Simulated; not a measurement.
# Ag2ErIn, a composed functional: a self-consistent calculation at fixed positions

Program: an electronic-structure code (development build), plane waves with its own PAW datasets. The cell is strained, with displaced atoms. It was generated, and needn't be a real material.

## Input

Lengths are in Å, energies in eV and positions fractional. Keys for the starting density, mixing and convergence are left out.

```yaml
crystal:
  lattice:
    - [-0.019054, 3.327891, 3.341513]
    - [3.439032, -0.125587, 3.448046]
    - [3.484323, 3.479716, -0.170878]
  atoms:
    - { symbol: Ag, position: [0.248726, 0.283736, 0.21906] }
    - { symbol: Ag, position: [0.736517, 0.708109, 0.776144] }
    - { symbol: Er, position: [0.971598, 0.99495, 0.960409] }
    - { symbol: In, position: [0.627394, 0.447358, 0.514451] }
kpoints:
  mp_grid: { grid: [5, 5, 4], shift: [0.0, 0.5, 0.5] }
magnetization:
  spin_polarized: false
scf:
  occupations: { method: fermi_dirac, width: 0.0238 }
  lower_state_search: "off"
hamiltonian:
  pseudopotentials: { kind: paw }
  xc: { exchange: pbe, correlation: lda }
basis:
  ecutwfc: 420
```

## Result

- Free energy: -33105.3272 eV per cell, -8276.3318 eV per atom (its zero depends on the PAW datasets)
- Energy extrapolated to zero smearing: -33105.2961 eV per cell
- Valence electrons: 73
- k-points at the start of the run: 50
- Spin: not polarised

Electrons near each atom are the smooth valence density's integral over a sphere (radii in Å: Ag 1.40, Er 1.40, In 1.40). The spheres may overlap, only waves up to 11 Å⁻¹ are summed, and the values aren't ionic charges.

| Atom | Electrons |
|---|---|
| Ag 1 | 18.27 |
| Ag 2 | 18.27 |
| Er 3 | 20.18 |
| In 4 | 11.74 |

Long-wave Fourier components of the smooth valence density, as its integral over the cell times exp(-iG·r), in electrons:

| h k l | d, Å | Re | Im |
|---|---|---|---|
| 0 0 1 | 4.150 | 12.6 | 5.22 |
| 0 1 0 | 4.079 | 1.09 | -2.73 |
| 1 0 0 | 3.915 | 9.00 | 9.59 |
| 1 1 1 | 3.887 | 10.1 | 12.6 |
| 1 1 0 | 3.471 | -3.58 | -2.48 |
| 0 1 1 | 3.471 | -4.21 | 5.31 |
| 1 0 1 | 3.458 | -7.74 | -1.72 |
| 0 1 -1 | 2.554 | 38.8 | 0.04 |
| 1 0 -1 | 2.477 | 38.3 | -4.27 |
| 1 1 2 | 2.458 | 35.6 | 6.65 |
| 1 -1 0 | 2.442 | 35.7 | -3.24 |
| 1 2 1 | 2.433 | 36.7 | 6.76 |
| 2 1 1 | 2.358 | 31.0 | 4.24 |
| 1 1 -1 | 2.152 | -1.71 | 1.03 |

This state isn't known to be the ground state.
